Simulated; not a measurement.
# Nb6Tl2, PBE: a self-consistent calculation at fixed positions

Program: an electronic-structure code (development build), plane waves with its own PAW datasets. The cell is strained, with displaced atoms. It was generated, and needn't be a real material.

## Input

Lengths are in Å, energies in eV and positions fractional. Keys for the starting density, mixing and convergence are left out.

```yaml
crystal:
  lattice:
    - [5.221633, -0.032651, 0.09126]
    - [-0.032651, 5.197191, -0.018103]
    - [0.09126, -0.018103, 5.322325]
  atoms:
    - { symbol: Nb, position: [0.245237, 0.998706, 0.487551] }
    - { symbol: Nb, position: [0.448003, 0.712335, 0.008843] }
    - { symbol: Nb, position: [0.729333, 0.015526, 0.484163] }
    - { symbol: Nb, position: [0.524407, 0.244303, 0.003047] }
    - { symbol: Nb, position: [0.98882, 0.525571, 0.729678] }
    - { symbol: Nb, position: [0.992459, 0.525432, 0.234189] }
    - { symbol: Tl, position: [0.980166, 0.017179, 0.982219] }
    - { symbol: Tl, position: [0.500416, 0.499349, 0.4982] }
kpoints:
  mp_grid: { grid: [4, 4, 4], shift: [0.5, 0.5, 0.0] }
magnetization:
  spin_polarized: false
scf:
  occupations: { method: fermi_dirac }
  lower_state_search: "off"
hamiltonian:
  pseudopotentials: { kind: paw }
  xc: pbe
basis:
  ecutwfc: 420
```

## Result

- Free energy: -50199.4957 eV per cell, -6274.9370 eV per atom (its zero depends on the PAW datasets)
- Energy extrapolated to zero smearing: -50199.3449 eV per cell
- Valence electrons: 104
- k-points at the start of the run: 32
- Spin: not polarised

Electrons near each atom are the smooth valence density's integral over a sphere (radii in Å: Nb 1.40, Tl 1.40). The spheres may overlap, only waves up to 11 Å⁻¹ are summed, and the values aren't ionic charges.

| Atom | Electrons |
|---|---|
| Nb 1 | 11.51 |
| Nb 2 | 11.58 |
| Nb 3 | 11.54 |
| Nb 4 | 11.57 |
| Nb 5 | 11.49 |
| Nb 6 | 11.52 |
| Tl 7 | 11.75 |
| Tl 8 | 11.79 |

Long-wave Fourier components of the smooth valence density, as its integral over the cell times exp(-iG·r), in electrons:

| h k l | d, Å | Re | Im |
|---|---|---|---|
| 0 0 1 | 5.320 | -0.29 | -1.64 |
| 1 0 0 | 5.219 | -0.49 | 0.70 |
| 0 1 0 | 5.197 | -1.90 | 0.95 |
| 1 0 1 | 3.792 | 0.88 | 1.36 |
| 0 1 -1 | 3.730 | -1.70 | -0.08 |
| 1 -1 0 | 3.705 | -3.79 | -1.86 |
| 0 1 1 | 3.705 | -1.05 | -0.73 |
| 1 0 -1 | 3.663 | 1.39 | -2.01 |
| 1 1 0 | 3.660 | 5.71 | 3.09 |
| 1 -1 1 | 3.083 | -0.18 | 3.02 |
| 1 1 1 | 3.043 | 4.79 | 1.64 |
| 1 -1 -1 | 3.000 | -0.88 | 1.02 |
| 1 1 -1 | 2.988 | 4.48 | 0.64 |
| 0 0 2 | 2.660 | 23.8 | 0.02 |

This state isn't known to be the ground state.
